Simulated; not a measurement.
# Mg6Si4Ce2Cu2As2, PBE: a self-consistent calculation at fixed positions

Program: an electronic-structure code (development build), plane waves with its own PAW datasets. The cell is a stack of two films. It was generated, and needn't be a real material.

## Input

Lengths are in Å, energies in eV and positions fractional. Keys for the starting density, mixing and convergence are left out.

```yaml
crystal:
  lattice:
    - [6.079736, 0.060694, -0.016396]
    - [0.04152, 4.098065, 0.009739]
    - [-0.035762, 0.031051, 13.238891]
  atoms:
    - { symbol: Mg, position: [0.803799, 0.712308, 0.245341] }
    - { symbol: Mg, position: [0.7934, 0.7059, 0.547545] }
    - { symbol: Mg, position: [0.773524, 0.178079, 0.08276] }
    - { symbol: Mg, position: [0.792594, 0.170662, 0.395549] }
    - { symbol: Si, position: [0.567407, 0.205852, 0.242002] }
    - { symbol: Si, position: [0.542976, 0.152486, 0.563454] }
    - { symbol: Si, position: [0.06678, 0.172827, 0.254508] }
    - { symbol: Si, position: [0.068507, 0.154198, 0.566009] }
    - { symbol: Ce, position: [0.296159, 0.68419, 0.084029] }
    - { symbol: Ce, position: [0.313382, 0.709538, 0.403269] }
    - { symbol: Cu, position: [0.144581, 0.489074, 0.762534] }
    - { symbol: Cu, position: [0.136226, 0.970307, 0.906232] }
    - { symbol: As, position: [0.849459, 0.959717, 0.747387] }
    - { symbol: As, position: [0.474853, 0.517478, 0.906004] }
    - { symbol: Mg, position: [0.408937, 0.997273, 0.741723] }
    - { symbol: Mg, position: [0.901716, 0.480437, 0.914417] }
kpoints:
  mp_grid: { grid: [3, 5, 2], shift: [0.5, 0.5, 0.0] }
magnetization:
  spin_polarized: false
scf:
  occupations: { method: fermi_dirac }
  lower_state_search: "off"
hamiltonian:
  pseudopotentials: { kind: paw }
  xc: pbe
basis:
  ecutwfc: 420
```

## Result

- Free energy: -50199.4892 eV per cell, -3137.4681 eV per atom (its zero depends on the PAW datasets)
- Energy extrapolated to zero smearing: -50199.2152 eV per cell
- Valence electrons: 168
- k-points at the start of the run: 16
- Spin: not polarised

Electrons near each atom are the smooth valence density's integral over a sphere (radii in Å: Mg 1.40, Si 1.40, Ce 1.40, Cu 1.40, As 1.40). The spheres may overlap, only waves up to 11 Å⁻¹ are summed, and the values aren't ionic charges.

| Atom | Electrons |
|---|---|
| Mg 1 | 9.30 |
| Mg 2 | 9.25 |
| Mg 3 | 9.02 |
| Mg 4 | 9.27 |
| Si 5 | 3.40 |
| Si 6 | 3.25 |
| Si 7 | 3.28 |
| Si 8 | 3.08 |
| Ce 9 | 9.34 |
| Ce 10 | 9.26 |
| Cu 11 | 18.44 |
| Cu 12 | 18.53 |
| As 13 | 13.93 |
| As 14 | 14.07 |
| Mg 15 | 9.02 |
| Mg 16 | 9.18 |

Long-wave Fourier components of the smooth valence density, as its integral over the cell times exp(-iG·r), in electrons:

| h k l | d, Å | Re | Im |
|---|---|---|---|
| 0 0 1 | 13.239 | 22.1 | 32.1 |
| 0 0 2 | 6.619 | -12.5 | 29.8 |
| 1 0 0 | 6.079 | 19.5 | -1.36 |
| 1 0 -1 | 5.536 | -16.6 | -29.2 |
| 1 0 1 | 5.513 | 23.9 | -3.85 |
| 1 0 -2 | 4.489 | -25.2 | -3.19 |
| 1 0 2 | 4.465 | 5.92 | 8.99 |
| 0 0 3 | 4.413 | -10.6 | -6.73 |
| 0 1 0 | 4.097 | 2.14 | 12.4 |
| 0 1 1 | 3.920 | -7.96 | -2.07 |
| 0 1 -1 | 3.909 | -4.24 | -2.58 |
| 1 0 -3 | 3.580 | 3.62 | 0.51 |
| 1 0 3 | 3.562 | -11.1 | 2.24 |
| 0 1 2 | 3.491 | -3.78 | -6.28 |

This state isn't known to be the ground state.
